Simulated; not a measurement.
# Ti10Au6, r2SCAN: a self-consistent calculation at fixed positions

Program: an electronic-structure code (development build), plane waves with its own PAW datasets. The cell is a known structure type with other elements put in, at an estimated volume. It was generated, and needn't be a real material.

## Input

Lengths are in Å, energies in eV and positions fractional. Keys for the starting density, mixing and convergence are left out.

```yaml
crystal:
  lattice:
    - [0.0, 6.90962, 0.0]
    - [6.90962, 0.0, 0.0]
    - [3.45481, 3.45481, -6.3194]
  atoms:
    - { symbol: Ti, position: [0.0, 0.0, 0.0] }
    - { symbol: Ti, position: [0.5, 0.5, 0.0] }
    - { symbol: Au, position: [0.25, 0.25, 0.5] }
    - { symbol: Au, position: [0.75, 0.75, 0.5] }
    - { symbol: Ti, position: [0.8102, 0.3102, 0.7096] }
    - { symbol: Ti, position: [0.3102, 0.4802, 0.7096] }
    - { symbol: Ti, position: [0.4802, 0.9802, 0.7096] }
    - { symbol: Ti, position: [0.9802, 0.8102, 0.7096] }
    - { symbol: Ti, position: [0.6898, 0.5198, 0.2904] }
    - { symbol: Ti, position: [0.1898, 0.6898, 0.2904] }
    - { symbol: Ti, position: [0.0198, 0.1898, 0.2904] }
    - { symbol: Ti, position: [0.5198, 0.0198, 0.2904] }
    - { symbol: Au, position: [0.8694, 0.3694, 0.0] }
    - { symbol: Au, position: [0.3694, 0.1306, 0.0] }
    - { symbol: Au, position: [0.1306, 0.6306, 0.0] }
    - { symbol: Au, position: [0.6306, 0.8694, 0.0] }
kpoints:
  mp_grid: { grid: [3, 3, 3], shift: [0.0, 0.0, 0.5] }
magnetization:
  spin_polarized: false
scf:
  occupations: { method: fermi_dirac }
  lower_state_search: "off"
hamiltonian:
  pseudopotentials: { kind: paw }
  xc: r2scan
basis:
  ecutwfc: 500
```

## Result

- Free energy: -104027.5572 eV per cell, -6501.7223 eV per atom (its zero depends on the PAW datasets)
- Energy extrapolated to zero smearing: -104027.1561 eV per cell
- Valence electrons: 234
- k-points at the start of the run: 6
- Spin: not polarised

Electrons near each atom are the smooth valence density's integral over a sphere (radii in Å: Ti 1.40, Au 1.40). The spheres may overlap, only waves up to 11 Å⁻¹ are summed, and the values aren't ionic charges.

| Atom | Electrons |
|---|---|
| Ti 1 | 10.77 |
| Ti 2 | 10.77 |
| Au 3 | 17.94 |
| Au 4 | 17.94 |
| Ti 5 | 10.63 |
| Ti 6 | 10.63 |
| Ti 7 | 10.63 |
| Ti 8 | 10.63 |
| Ti 9 | 10.63 |
| Ti 10 | 10.63 |
| Ti 11 | 10.63 |
| Ti 12 | 10.63 |
| Au 13 | 18.26 |
| Au 14 | 18.26 |
| Au 15 | 18.26 |
| Au 16 | 18.26 |

Long-wave Fourier components of the smooth valence density, as its integral over the cell times exp(-iG·r), in electrons:

| h k l | d, Å | Re | Im |
|---|---|---|---|
| 0 0 1 | 6.319 | 33.6 | 0.00 |
| 1 1 1 | 4.886 | 1.60 | 0.00 |
| 1 -1 0 | 4.886 | 1.60 | 0.00 |
| 1 1 0 | 3.865 | -32.5 | 0.00 |
| 1 -1 1 | 3.865 | -32.5 | 0.00 |
| 1 -1 -1 | 3.865 | -32.5 | 0.00 |
| 1 1 2 | 3.865 | -32.5 | 0.00 |
| 0 2 1 | 3.455 | 7.65 | 0.00 |
| 2 0 1 | 3.455 | 7.65 | 0.00 |
| 0 0 2 | 3.160 | 35.8 | 0.00 |
| 0 2 0 | 3.031 | -5.55 | 0.00 |
| 0 2 2 | 3.031 | -5.55 | 0.00 |
| 2 0 0 | 3.031 | -5.55 | 0.00 |
| 2 0 2 | 3.031 | -5.55 | 0.00 |

This state isn't known to be the ground state.
